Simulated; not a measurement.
# Fe2As4, a composed functional: a self-consistent calculation at fixed positions

Program: an electronic-structure code (development build), plane waves with its own PAW datasets. The cell is a known structure type with other elements put in, then strained and with its atoms displaced. It was generated, and needn't be a real material.

## Input

Lengths are in Å, energies in eV and positions fractional. Keys for the starting density, mixing and convergence are left out.

```yaml
crystal:
  lattice:
    - [-0.030776, 3.261051, -0.026813]
    - [4.476465, -1.672805, 0.044633]
    - [-0.800306, 1.692185, -6.478672]
  atoms:
    - { symbol: Fe, position: [0.936971, 0.40485, 0.665135] }
    - { symbol: Fe, position: [0.096102, 0.597914, 0.300518] }
    - { symbol: As, position: [0.153651, 0.243433, 0.962974] }
    - { symbol: As, position: [0.857793, 0.793426, 0.042511] }
    - { symbol: As, position: [0.632626, 0.771865, 0.588632] }
    - { symbol: As, position: [0.356231, 0.185211, 0.400043] }
kpoints:
  mp_grid: { grid: [6, 4, 3], shift: [0.5, 0.0, 0.5] }
magnetization:
  spin_polarized: false
scf:
  occupations: { method: gaussian, width: 0.1373 }
  lower_state_search: "off"
hamiltonian:
  pseudopotentials: { kind: paw }
  xc: { exchange: { rpbe: 0.37, b88: 0.63 }, correlation: pbe }
basis:
  ecutwfc: 420
```

## Result

- Free energy: -28431.8470 eV per cell, -4738.6412 eV per atom (its zero depends on the PAW datasets)
- Energy extrapolated to zero smearing: -28431.8176 eV per cell
- Valence electrons: 92
- k-points at the start of the run: 36
- Spin: not polarised

Electrons near each atom are the smooth valence density's integral over a sphere (radii in Å: Fe 1.40, As 1.40). The spheres may overlap, only waves up to 11 Å⁻¹ are summed, and the values aren't ionic charges.

| Atom | Electrons |
|---|---|
| Fe 1 | 15.97 |
| Fe 2 | 15.94 |
| As 3 | 14.29 |
| As 4 | 14.29 |
| As 5 | 14.26 |
| As 6 | 14.21 |

Long-wave Fourier components of the smooth valence density, as its integral over the cell times exp(-iG·r), in electrons:

| h k l | d, Å | Re | Im |
|---|---|---|---|
| 0 0 1 | 6.459 | -8.32 | -2.55 |
| 0 1 0 | 4.424 | -12.0 | 0.64 |
| 0 1 -1 | 3.888 | 0.50 | 1.47 |
| 0 1 1 | 3.451 | 13.3 | -1.86 |
| 0 0 2 | 3.229 | 10.9 | -3.48 |
| 1 -1 1 | 3.033 | 3.45 | 2.23 |
| 1 0 0 | 2.981 | 19.1 | -2.98 |
| 1 -1 0 | 2.953 | 6.07 | 2.46 |
| 1 0 1 | 2.943 | -0.54 | -0.73 |
| 0 1 -2 | 2.783 | -0.67 | -5.24 |
| 1 -1 2 | 2.577 | 42.8 | 1.82 |
| 1 0 -1 | 2.519 | 25.0 | -0.44 |
| 0 1 2 | 2.463 | 29.5 | 2.40 |
| 1 0 2 | 2.452 | 19.2 | -0.75 |

This state isn't known to be the ground state.
